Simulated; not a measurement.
# Li4Zn2Sn2Se8, PBE: a self-consistent calculation at fixed positions

Program: an electronic-structure code (development build), plane waves with its own PAW datasets. The cell is a crystal's, with a point defect. It was generated, and needn't be a real material.

## Input

Lengths are in Å, energies in eV and positions fractional. Keys for the starting density, mixing and convergence are left out.

```yaml
crystal:
  lattice:
    - [6.796988, -0.060182, 0.012751]
    - [-0.063293, 6.78619, -0.028191]
    - [0.008494, -0.03331, 8.199247]
  atoms:
    - { symbol: Li, position: [0.364512, 0.164858, 0.355292] }
    - { symbol: Li, position: [0.894949, 0.841024, 0.861053] }
    - { symbol: Li, position: [0.378867, 0.677544, 0.08131] }
    - { symbol: Li, position: [0.854427, 0.33784, 0.589585] }
    - { symbol: Zn, position: [0.364088, 0.676787, 0.614135] }
    - { symbol: Zn, position: [0.868321, 0.332402, 0.112225] }
    - { symbol: Sn, position: [0.871298, 0.82996, 0.361624] }
    - { symbol: Se, position: [0.355675, 0.175442, 0.84759] }
    - { symbol: Sn, position: [0.477285, 0.813219, 0.364809] }
    - { symbol: Se, position: [0.992746, 0.180379, 0.860258] }
    - { symbol: Se, position: [0.485817, 0.333767, 0.619607] }
    - { symbol: Se, position: [0.979936, 0.658451, 0.11239] }
    - { symbol: Se, position: [0.495657, 0.837272, 0.851261] }
    - { symbol: Se, position: [0.979785, 0.157515, 0.354667] }
    - { symbol: Se, position: [0.987661, 0.683441, 0.607211] }
    - { symbol: Se, position: [0.493734, 0.334607, 0.098987] }
kpoints:
  mp_grid: { grid: [3, 3, 3], shift: [0.0, 0.0, 0.0] }
magnetization:
  spin_polarized: false
scf:
  occupations: { method: fermi_dirac }
  lower_state_search: "off"
hamiltonian:
  pseudopotentials: { kind: paw }
  xc: pbe
basis:
  ecutwfc: 420
```

## Result

- Free energy: -63263.7854 eV per cell, -3953.9866 eV per atom (its zero depends on the PAW datasets)
- Energy extrapolated to zero smearing: -63263.7045 eV per cell
- Valence electrons: 192
- k-points at the start of the run: 14
- Spin: not polarised

Electrons near each atom are the smooth valence density's integral over a sphere (radii in Å: Li 1.40, Zn 1.40, Sn 1.40, Se 1.40). The spheres may overlap, only waves up to 11 Å⁻¹ are summed, and the values aren't ionic charges.

| Atom | Electrons |
|---|---|
| Li 1 | 2.79 |
| Li 2 | 2.91 |
| Li 3 | 2.95 |
| Li 4 | 2.84 |
| Zn 5 | 11.48 |
| Zn 6 | 11.37 |
| Sn 7 | 12.61 |
| Se 8 | 14.99 |
| Sn 9 | 12.39 |
| Se 10 | 15.04 |
| Se 11 | 15.10 |
| Se 12 | 15.18 |
| Se 13 | 15.04 |
| Se 14 | 15.26 |
| Se 15 | 15.19 |
| Se 16 | 15.00 |

Long-wave Fourier components of the smooth valence density, as the integral over the cell of the density times exp(-iG·r), in electrons:

| h k l | d, Å | Re | Im |
|---|---|---|---|
| 0 0 1 | 8.199 | 2.45 | 5.92 |
| 1 0 0 | 6.796 | 2.16 | -1.38 |
| 0 1 0 | 6.785 | 0.30 | -3.01 |
| 0 1 -1 | 5.248 | -5.81 | -26.8 |
| 1 0 1 | 5.239 | 19.9 | -21.7 |
| 1 0 -1 | 5.225 | -23.5 | 22.5 |
| 0 1 1 | 5.207 | 2.53 | -21.2 |
| 1 -1 0 | 4.846 | 5.11 | -5.59 |
| 1 1 0 | 4.759 | -0.37 | 2.19 |
| 1 -1 1 | 4.186 | -5.58 | -6.62 |
| 1 -1 -1 | 4.157 | -8.67 | -7.40 |
| 1 1 -1 | 4.122 | -12.5 | -3.79 |
| 1 1 1 | 4.109 | -10.7 | -15.8 |
| 0 0 2 | 4.099 | -2.68 | 0.12 |

This state isn't known to be the ground state.
